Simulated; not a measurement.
# Pd2Ag4O8, r2SCAN: a self-consistent calculation at fixed positions

Program: an electronic-structure code (development build), plane waves with its own PAW datasets. The cell is a known structure type with other elements put in, then strained and with its atoms displaced. It was generated, and needn't be a real material.

## Input

Lengths are in Å, energies in eV and positions fractional. Keys for the starting density, mixing and convergence are left out.

```yaml
crystal:
  lattice:
    - [0.040261, 4.558078, 4.437167]
    - [4.623573, -0.13902, 4.616447]
    - [4.490527, 4.604313, -0.005974]
  atoms:
    - { symbol: Pd, position: [0.13854, 0.12316, 0.12183] }
    - { symbol: Pd, position: [0.883891, 0.872561, 0.871883] }
    - { symbol: Ag, position: [0.494332, 0.494575, 0.502607] }
    - { symbol: Ag, position: [0.018178, 0.480251, 0.507309] }
    - { symbol: Ag, position: [0.513065, 0.499203, 0.992225] }
    - { symbol: Ag, position: [0.50376, 0.999857, 0.508477] }
    - { symbol: O, position: [0.273652, 0.254028, 0.254723] }
    - { symbol: O, position: [0.28305, 0.740583, 0.749915] }
    - { symbol: O, position: [0.270879, 0.255238, 0.723088] }
    - { symbol: O, position: [0.717806, 0.291122, 0.741324] }
    - { symbol: O, position: [0.71994, 0.256693, 0.262641] }
    - { symbol: O, position: [0.712002, 0.758367, 0.741969] }
    - { symbol: O, position: [0.272228, 0.716433, 0.255852] }
    - { symbol: O, position: [0.734408, 0.73371, 0.283505] }
kpoints:
  mp_grid: { grid: [4, 4, 4], shift: [0.0, 0.0, 0.0] }
magnetization:
  spin_polarized: false
scf:
  occupations: { method: tetrahedron }
  lower_state_search: "off"
hamiltonian:
  pseudopotentials: { kind: paw }
  xc: r2scan
basis:
  ecutwfc: 500
```

## Result

- Free energy: -48913.1265 eV per cell, -3493.7948 eV per atom (its zero depends on the PAW datasets)
- Valence electrons: 160
- k-points at the start of the run: 36
- Spin: not polarised

Electrons near each atom are the smooth valence density's integral over a sphere (radii in Å: Pd 1.40, Ag 1.40, O 0.95). The spheres may overlap, only waves up to 11 Å⁻¹ are summed, and the values aren't ionic charges.

| Atom | Electrons |
|---|---|
| Pd 1 | 17.02 |
| Pd 2 | 16.97 |
| Ag 3 | 18.17 |
| Ag 4 | 18.05 |
| Ag 5 | 18.19 |
| Ag 6 | 18.16 |
| O 7 | 5.53 |
| O 8 | 5.53 |
| O 9 | 5.57 |
| O 10 | 5.53 |
| O 11 | 5.53 |
| O 12 | 5.54 |
| O 13 | 5.51 |
| O 14 | 5.48 |

Long-wave Fourier components of the smooth valence density, as its integral over the cell times exp(-iG·r), in electrons:

| h k l | d, Å | Re | Im |
|---|---|---|---|
| 0 1 0 | 5.453 | -14.7 | -2.32 |
| 0 0 1 | 5.243 | -14.3 | 3.11 |
| 1 1 1 | 5.239 | 14.4 | -2.31 |
| 1 0 0 | 5.174 | -18.6 | -2.28 |
| 1 0 1 | 4.647 | 0.08 | 0.23 |
| 0 1 1 | 4.534 | -0.20 | 2.09 |
| 1 1 0 | 4.525 | -0.40 | -0.05 |
| 0 1 -1 | 3.308 | 25.2 | 2.42 |
| 1 -1 0 | 3.277 | 25.4 | 0.24 |
| 1 2 1 | 3.265 | -24.9 | -0.39 |
| 1 1 2 | 3.215 | -24.5 | 4.48 |
| 2 1 1 | 3.179 | -24.9 | 4.35 |
| 1 0 -1 | 3.144 | 24.2 | 1.68 |
| 1 -1 1 | 2.846 | 37.7 | -5.32 |

This state isn't known to be the ground state.
